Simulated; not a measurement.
# O6Ca2Sc2, PBE: a self-consistent calculation at fixed positions

Program: an electronic-structure code (development build), plane waves with its own PAW datasets. The cell is a known structure type with other elements put in, then strained and with its atoms displaced. It was generated, and needn't be a real material.

## Input

Lengths are in Å, energies in eV and positions fractional. Keys for the starting density, mixing and convergence are left out.

```yaml
crystal:
  lattice:
    - [3.254803, -0.047718, 0.058792]
    - [1.703121, -4.948996, 0.049148]
    - [-0.138281, 0.029277, -7.480414]
  atoms:
    - { symbol: O, position: [0.961961, 0.16759, 0.741848] }
    - { symbol: O, position: [0.069777, 0.83684, 0.25439] }
    - { symbol: Ca, position: [0.271429, 0.506987, 0.751833] }
    - { symbol: Ca, position: [0.737536, 0.51173, 0.244939] }
    - { symbol: O, position: [0.625891, 0.739169, 0.948318] }
    - { symbol: O, position: [0.381243, 0.253973, 0.474816] }
    - { symbol: O, position: [0.371253, 0.249698, 0.04088] }
    - { symbol: O, position: [0.63368, 0.764552, 0.543863] }
    - { symbol: Sc, position: [0.000433, 0.99337, 0.000242] }
    - { symbol: Sc, position: [0.988793, 0.003272, 0.492262] }
kpoints:
  mp_grid: { grid: [6, 4, 3], shift: [0.5, 0.5, 0.0] }
magnetization:
  spin_polarized: false
scf:
  occupations: { method: fermi_dirac }
  lower_state_search: "off"
hamiltonian:
  pseudopotentials: { kind: paw }
  xc: pbe
basis:
  ecutwfc: 420
```

## Result

- Free energy: -11321.5235 eV per cell, -1132.1523 eV per atom (its zero depends on the PAW datasets)
- Energy extrapolated to zero smearing: -11321.3756 eV per cell
- Valence electrons: 78
- k-points at the start of the run: 36
- Spin: not polarised

Electrons near each atom are the smooth valence density's integral over a sphere (radii in Å: O 0.95, Ca 1.40, Sc 1.40). The spheres may overlap, only waves up to 11 Å⁻¹ are summed, and the values aren't ionic charges.

| Atom | Electrons |
|---|---|
| O 1 | 5.63 |
| O 2 | 5.73 |
| Ca 3 | 8.62 |
| Ca 4 | 8.59 |
| O 5 | 5.65 |
| O 6 | 5.63 |
| O 7 | 5.63 |
| O 8 | 5.63 |
| Sc 9 | 10.22 |
| Sc 10 | 10.59 |

Long-wave Fourier components of the smooth valence density, as its integral over the cell times exp(-iG·r), in electrons:

| h k l | d, Å | Re | Im |
|---|---|---|---|
| 0 0 1 | 7.477 | -0.26 | 0.56 |
| 0 1 0 | 4.923 | 7.35 | 1.02 |
| 0 1 -1 | 4.125 | -5.27 | 1.20 |
| 0 1 1 | 4.099 | 2.87 | 0.12 |
| 0 0 2 | 3.738 | 8.99 | -0.32 |
| 1 1 0 | 3.116 | 7.87 | 0.13 |
| 1 0 0 | 3.061 | 7.34 | -0.15 |
| 0 1 -2 | 2.987 | 21.0 | -1.61 |
| 0 1 2 | 2.967 | 17.3 | -1.03 |
| 1 1 -1 | 2.915 | 2.27 | -0.39 |
| 1 0 -1 | 2.865 | -4.97 | 0.21 |
| 1 1 1 | 2.839 | -1.88 | -1.66 |
| 1 0 1 | 2.801 | 4.38 | -1.47 |
| 0 0 3 | 2.492 | -0.76 | 0.83 |

This state isn't known to be the ground state.
